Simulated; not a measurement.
# ScHgF3, r2SCAN: a self-consistent calculation at fixed positions

Program: an electronic-structure code (development build), plane waves with its own PAW datasets. The cell is a known structure type with other elements put in, then strained and with its atoms displaced. It was generated, and needn't be a real material.

## Input

Lengths are in Å, energies in eV and positions fractional. Keys for the starting density, mixing and convergence are left out.

```yaml
crystal:
  lattice:
    - [3.889385, -0.007201, 0.019303]
    - [-0.007201, 3.867728, 0.009108]
    - [0.019303, 0.009108, 3.83568]
  atoms:
    - { symbol: Sc, position: [0.036115, 0.96419, 0.020576] }
    - { symbol: Hg, position: [0.458981, 0.425293, 0.559329] }
    - { symbol: F, position: [0.495539, 0.509944, 0.063812] }
    - { symbol: F, position: [0.957441, 0.527527, 0.490634] }
    - { symbol: F, position: [0.536896, 0.94542, 0.547601] }
kpoints:
  mp_grid: { grid: [5, 5, 5], shift: [0.5, 0.0, 0.5] }
magnetization:
  spin_polarized: false
scf:
  occupations: { method: fermi_dirac }
  lower_state_search: "off"
hamiltonian:
  pseudopotentials: { kind: paw }
  xc: r2scan
basis:
  ecutwfc: 500
```

## Result

- Free energy: -18390.8686 eV per cell, -3678.1737 eV per atom (its zero depends on the PAW datasets)
- Energy extrapolated to zero smearing: -18390.7853 eV per cell
- Valence electrons: 52
- k-points at the start of the run: 63
- Spin: not polarised

Electrons near each atom are the smooth valence density's integral over a sphere (radii in Å: Sc 1.40, Hg 1.40, F 0.96). The spheres may overlap, only waves up to 11 Å⁻¹ are summed, and the values aren't ionic charges.

| Atom | Electrons |
|---|---|
| Sc 1 | 9.39 |
| Hg 2 | 19.84 |
| F 3 | 6.92 |
| F 4 | 6.89 |
| F 5 | 6.92 |

Long-wave Fourier components of the smooth valence density, as its integral over the cell times exp(-iG·r), in electrons:

| h k l | d, Å | Re | Im |
|---|---|---|---|
| 1 0 0 | 3.889 | -13.1 | -2.76 |
| 0 1 0 | 3.868 | -12.2 | -1.63 |
| 0 0 1 | 3.836 | -12.6 | 3.54 |
| 1 -1 0 | 2.748 | 12.8 | -3.95 |
| 1 0 1 | 2.745 | 11.8 | -5.79 |
| 1 1 0 | 2.737 | 9.31 | 6.48 |
| 0 1 1 | 2.730 | 12.7 | 3.20 |
| 1 0 -1 | 2.717 | 10.4 | 3.38 |
| 0 1 -1 | 2.717 | 9.07 | 4.65 |
| 1 1 1 | 2.239 | 8.93 | -5.90 |
| 1 -1 1 | 2.237 | 7.30 | -0.14 |
| 1 -1 -1 | 2.230 | 7.79 | -0.47 |
| 1 1 -1 | 2.217 | 13.2 | -4.05 |
| 2 0 0 | 1.945 | 20.9 | 2.44 |

This state isn't known to be the ground state.
